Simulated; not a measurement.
# TiY, PBE: a self-consistent calculation at fixed positions

Program: an electronic-structure code (development build), plane waves with its own PAW datasets. The cell is a known structure type with other elements put in, at an estimated volume. It was generated, and needn't be a real material.

## Input

Lengths are in Å, energies in eV and positions fractional. Keys for the starting density, mixing and convergence are left out.

```yaml
crystal:
  lattice:
    - [3.361885, 0.0, 0.0]
    - [0.0, 3.361885, 0.0]
    - [0.0, 0.0, 3.361885]
  atoms:
    - { symbol: Ti, position: [0.5, 0.5, 0.5] }
    - { symbol: "Y", position: [0.0, 0.0, 0.0] }
kpoints:
  mp_grid: { grid: [5, 5, 5], shift: [0.0, 0.0, 0.0] }
magnetization:
  spin_polarized: false
scf:
  occupations: { method: fermi_dirac }
  lower_state_search: "off"
hamiltonian:
  pseudopotentials: { kind: paw }
  xc: pbe
basis:
  ecutwfc: 420
```

## Result

- Free energy: -6347.1383 eV per cell, -3173.5691 eV per atom (its zero depends on the PAW datasets)
- Energy extrapolated to zero smearing: -6347.0882 eV per cell
- Valence electrons: 23
- k-points at the start of the run: 10
- Spin: not polarised

Electrons near each atom are the smooth valence density's integral over a sphere (radii in Å: Ti 1.40, Y 1.40). The spheres may overlap, only waves up to 11 Å⁻¹ are summed, and the values aren't ionic charges.

| Atom | Electrons |
|---|---|
| Ti 1 | 11.03 |
| Y 2 | 9.34 |

Long-wave Fourier components of the smooth valence density, as its integral over the cell times exp(-iG·r), in electrons:

| h k l | d, Å | Re | Im |
|---|---|---|---|
| 0 0 1 | 3.362 | -1.95 | 0.00 |
| 0 1 0 | 3.362 | -1.95 | 0.00 |
| 1 0 0 | 3.362 | -1.95 | 0.00 |
| 0 1 1 | 2.377 | 9.72 | 0.00 |
| 0 1 -1 | 2.377 | 9.72 | 0.00 |
| 1 0 1 | 2.377 | 9.72 | 0.00 |
| 1 0 -1 | 2.377 | 9.72 | 0.00 |
| 1 1 0 | 2.377 | 9.72 | 0.00 |
| 1 -1 0 | 2.377 | 9.72 | 0.00 |
| 1 1 1 | 1.941 | -1.93 | 0.00 |
| 1 1 -1 | 1.941 | -1.93 | 0.00 |
| 1 -1 1 | 1.941 | -1.93 | 0.00 |
| 1 -1 -1 | 1.941 | -1.93 | 0.00 |
| 0 0 2 | 1.681 | 5.68 | 0.00 |

This state isn't known to be the ground state.
